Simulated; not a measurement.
# Ir5Hf2B8, PBE: a self-consistent calculation at fixed positions

Program: an electronic-structure code (development build), plane waves with its own PAW datasets. The cell is a crystal's, with a point defect. It was generated, and needn't be a real material.

## Input

Lengths are in Å, energies in eV and positions fractional. Keys for the starting density, mixing and convergence are left out.

```yaml
crystal:
  lattice:
    - [7.744676, -0.049854, -0.00975]
    - [-3.915513, 6.721768, -0.069294]
    - [-0.004504, -0.039565, 3.432336]
  atoms:
    - { symbol: Ir, position: [0.100834, 0.348407, 0.296595] }
    - { symbol: Ir, position: [0.769952, 0.084324, 0.758011] }
    - { symbol: Ir, position: [0.660024, 0.745993, 0.224108] }
    - { symbol: Ir, position: [0.923806, 0.679434, 0.742788] }
    - { symbol: Ir, position: [0.328917, 0.245197, 0.756156] }
    - { symbol: Hf, position: [0.337859, 0.662803, 0.729192] }
    - { symbol: Hf, position: [0.654023, 0.325883, 0.279607] }
    - { symbol: B, position: [0.988865, 0.992212, 0.998313] }
    - { symbol: B, position: [0.000588, 0.001176, 0.483862] }
    - { symbol: B, position: [0.39039, 0.449497, 0.262495] }
    - { symbol: B, position: [0.949641, 0.389191, 0.76234] }
    - { symbol: B, position: [0.574019, 0.967427, 0.231312] }
    - { symbol: B, position: [0.594485, 0.562452, 0.731675] }
    - { symbol: B, position: [0.05534, 0.598204, 0.27953] }
    - { symbol: B, position: [0.432479, 0.034176, 0.75745] }
kpoints:
  mp_grid: { grid: [3, 3, 5], shift: [0.0, 0.0, 0.5] }
magnetization:
  spin_polarized: false
scf:
  occupations: { method: fermi_dirac }
  lower_state_search: "off"
hamiltonian:
  pseudopotentials: { kind: paw }
  xc: pbe
basis:
  ecutwfc: 420
```

## Result

- Free energy: -92369.7048 eV per cell, -6157.9803 eV per atom (its zero depends on the PAW datasets)
- Energy extrapolated to zero smearing: -92369.6152 eV per cell
- Valence electrons: 161
- k-points at the start of the run: 23
- Spin: not polarised

Electrons near each atom are the smooth valence density's integral over a sphere (radii in Å: Ir 1.40, Hf 1.40, B 1.15). The spheres may overlap, only waves up to 11 Å⁻¹ are summed, and the values aren't ionic charges.

| Atom | Electrons |
|---|---|
| Ir 1 | 16.58 |
| Ir 2 | 16.41 |
| Ir 3 | 16.47 |
| Ir 4 | 16.12 |
| Ir 5 | 16.25 |
| Hf 6 | 24.18 |
| Hf 7 | 24.02 |
| B 8 | 3.10 |
| B 9 | 3.05 |
| B 10 | 3.38 |
| B 11 | 3.17 |
| B 12 | 3.04 |
| B 13 | 3.22 |
| B 14 | 2.93 |
| B 15 | 2.64 |

Long-wave Fourier components of the smooth valence density, as its integral over the cell times exp(-iG·r), in electrons:

| h k l | d, Å | Re | Im |
|---|---|---|---|
| 1 -1 0 | 6.742 | 0.05 | 15.1 |
| 0 1 0 | 6.695 | -23.9 | -6.97 |
| 1 0 0 | 6.667 | -12.4 | 11.7 |
| 1 -2 0 | 3.889 | 21.0 | 2.35 |
| 2 -1 0 | 3.872 | 19.6 | -4.44 |
| 1 1 0 | 3.846 | 5.23 | 14.5 |
| 0 0 1 | 3.432 | -7.13 | 11.8 |
| 2 -2 0 | 3.371 | -31.3 | -7.58 |
| 0 2 0 | 3.348 | -36.9 | -10.3 |
| 2 0 0 | 3.333 | -18.2 | -0.10 |
| 0 1 -1 | 3.082 | 26.5 | -5.54 |
| 1 -1 1 | 3.069 | -4.68 | -3.77 |
| 1 0 -1 | 3.068 | -25.4 | -0.76 |
| 1 -1 -1 | 3.047 | 12.3 | 3.09 |

This state isn't known to be the ground state.
